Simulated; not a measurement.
# Ge2Co6C2La3NIn, PBEsol: a self-consistent calculation at fixed positions

Program: an electronic-structure code (development build), plane waves with its own PAW datasets. The cell is a stack of two films. It was generated, and needn't be a real material.

## Input

Lengths are in Å, energies in eV and positions fractional. Keys for the starting density, mixing and convergence are left out.

```yaml
crystal:
  lattice:
    - [5.239286, -0.000455, 0.021824]
    - [0.000455, -5.127836, -0.0549]
    - [0.042006, 0.105669, 9.723606]
  atoms:
    - { symbol: Ge, position: [0.282469, 0.310094, 0.299534] }
    - { symbol: Ge, position: [0.786254, 0.815655, 0.300592] }
    - { symbol: Co, position: [0.986627, 0.023658, 0.096925] }
    - { symbol: Co, position: [0.108272, 0.500512, 0.08872] }
    - { symbol: Co, position: [0.601426, 0.607192, 0.092102] }
    - { symbol: Co, position: [0.491401, 0.124132, 0.097209] }
    - { symbol: C, position: [0.78533, 0.324319, 0.100119] }
    - { symbol: C, position: [0.28881, 0.832718, 0.098211] }
    - { symbol: Co, position: [0.262205, 0.832352, 0.293764] }
    - { symbol: Co, position: [0.803856, 0.318397, 0.296296] }
    - { symbol: La, position: [0.036971, 0.915169, 0.57101] }
    - { symbol: La, position: [0.546798, 0.41773, 0.561159] }
    - { symbol: La, position: [0.043814, 0.408048, 0.827574] }
    - { symbol: "N", position: [0.033384, 0.424904, 0.575759] }
    - { symbol: In, position: [0.538916, 0.910272, 0.833488] }
kpoints:
  mp_grid: { grid: [4, 4, 2], shift: [0.5, 0.5, 0.5] }
magnetization:
  spin_polarized: false
scf:
  occupations: { method: fermi_dirac }
  lower_state_search: "off"
hamiltonian:
  pseudopotentials: { kind: paw }
  xc: pbesol
basis:
  ecutwfc: 420
```

## Result

- Free energy: -63947.4122 eV per cell, -4263.1608 eV per atom (its zero depends on the PAW datasets)
- Energy extrapolated to zero smearing: -63947.1785 eV per cell
- Valence electrons: 189
- k-points at the start of the run: 16
- Spin: not polarised

Electrons near each atom are the smooth valence density's integral over a sphere (radii in Å: Ge 1.40, Co 1.39, C 1.06, La 1.40, N 1.02, In 1.40). The spheres may overlap, only waves up to 11 Å⁻¹ are summed, and the values aren't ionic charges.

| Atom | Electrons |
|---|---|
| Ge 1 | 13.08 |
| Ge 2 | 13.06 |
| Co 3 | 17.31 |
| Co 4 | 17.27 |
| Co 5 | 17.29 |
| Co 6 | 17.41 |
| C 7 | 4.26 |
| C 8 | 4.03 |
| Co 9 | 16.91 |
| Co 10 | 16.92 |
| La 11 | 8.28 |
| La 12 | 8.27 |
| La 13 | 8.30 |
| N 14 | 4.69 |
| In 15 | 11.40 |

Long-wave Fourier components of the smooth valence density, as its integral over the cell times exp(-iG·r), in electrons:

| h k l | d, Å | Re | Im |
|---|---|---|---|
| 0 0 1 | 9.722 | 31.9 | -68.7 |
| 1 0 0 | 5.239 | 5.22 | -0.92 |
| 0 1 0 | 5.127 | -0.95 | -4.63 |
| 0 0 2 | 4.861 | -16.3 | -30.6 |
| 1 0 1 | 4.628 | -7.87 | -3.11 |
| 1 0 -1 | 4.596 | -6.16 | 4.17 |
| 0 1 -1 | 4.576 | 6.95 | 1.38 |
| 0 1 1 | 4.495 | -0.26 | -0.52 |
| 1 1 0 | 3.665 | -2.77 | -7.59 |
| 1 -1 0 | 3.664 | -8.38 | 2.62 |
| 1 0 2 | 3.579 | -0.59 | -4.05 |
| 0 1 -2 | 3.566 | -1.80 | -8.14 |
| 1 0 -2 | 3.548 | 1.58 | 4.22 |
| 0 1 2 | 3.490 | -12.7 | 4.02 |

This state isn't known to be the ground state.
